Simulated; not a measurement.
# Os4Ho2, PBEsol: a self-consistent calculation at fixed positions

Program: an electronic-structure code (development build), plane waves with its own PAW datasets. The cell is a known structure type with other elements put in, at an estimated volume. It was generated, and needn't be a real material.

## Input

Lengths are in Å, energies in eV and positions fractional. Keys for the starting density, mixing and convergence are left out.

```yaml
crystal:
  lattice:
    - [0.0, 3.705596, 3.705596]
    - [3.705596, 0.0, 3.705596]
    - [3.705596, 3.705596, 0.0]
  atoms:
    - { symbol: Os, position: [0.625, 0.625, 0.625] }
    - { symbol: Os, position: [0.125, 0.625, 0.625] }
    - { symbol: Os, position: [0.625, 0.625, 0.125] }
    - { symbol: Os, position: [0.625, 0.125, 0.625] }
    - { symbol: Ho, position: [0.0, 0.0, 0.0] }
    - { symbol: Ho, position: [0.25, 0.25, 0.25] }
kpoints:
  mp_grid: { grid: [4, 4, 4], shift: [0.0, 0.0, 0.0] }
magnetization:
  spin_polarized: false
scf:
  occupations: { method: gaussian, width: 0.2668 }
  lower_state_search: "off"
hamiltonian:
  pseudopotentials: { kind: paw }
  xc: pbesol
basis:
  ecutwfc: 420
```

## Result

- Free energy: -67416.9587 eV per cell, -11236.1598 eV per atom (its zero depends on the PAW datasets)
- Energy extrapolated to zero smearing: -67416.3034 eV per cell
- Valence electrons: 106
- k-points at the start of the run: 8
- Spin: not polarised

Electrons near each atom are the smooth valence density's integral over a sphere (radii in Å: Os 1.40, Ho 1.40). The spheres may overlap, only waves up to 11 Å⁻¹ are summed, and the values aren't ionic charges.

| Atom | Electrons |
|---|---|
| Os 1 | 15.14 |
| Os 2 | 15.14 |
| Os 3 | 15.14 |
| Os 4 | 15.14 |
| Ho 5 | 19.19 |
| Ho 6 | 19.19 |

Long-wave Fourier components of the smooth valence density, as the integral over the cell of the density times exp(-iG·r), in electrons:

| h k l | d, Å | Re | Im |
|---|---|---|---|
| 0 0 1 | 4.279 | -0.34 | 0.34 |
| 0 1 0 | 4.279 | -0.34 | 0.34 |
| 1 0 0 | 4.279 | -0.34 | 0.34 |
| 1 1 1 | 4.279 | -0.34 | -0.34 |
| 0 1 -1 | 2.620 | 24.4 | 0.00 |
| 1 0 -1 | 2.620 | 24.4 | 0.00 |
| 1 1 2 | 2.620 | 24.4 | 0.00 |
| 1 2 1 | 2.620 | 24.4 | 0.00 |
| 1 -1 0 | 2.620 | 24.4 | 0.00 |
| 2 1 1 | 2.620 | 24.4 | 0.00 |
| 0 1 2 | 2.235 | 19.3 | 19.3 |
| 0 2 1 | 2.235 | 19.3 | 19.3 |
| 1 0 2 | 2.235 | 19.3 | 19.3 |
| 1 1 -1 | 2.235 | 19.3 | -19.3 |

This state isn't known to be the ground state. Spin polarisation was switched off, and a magnetic state may lie much lower.
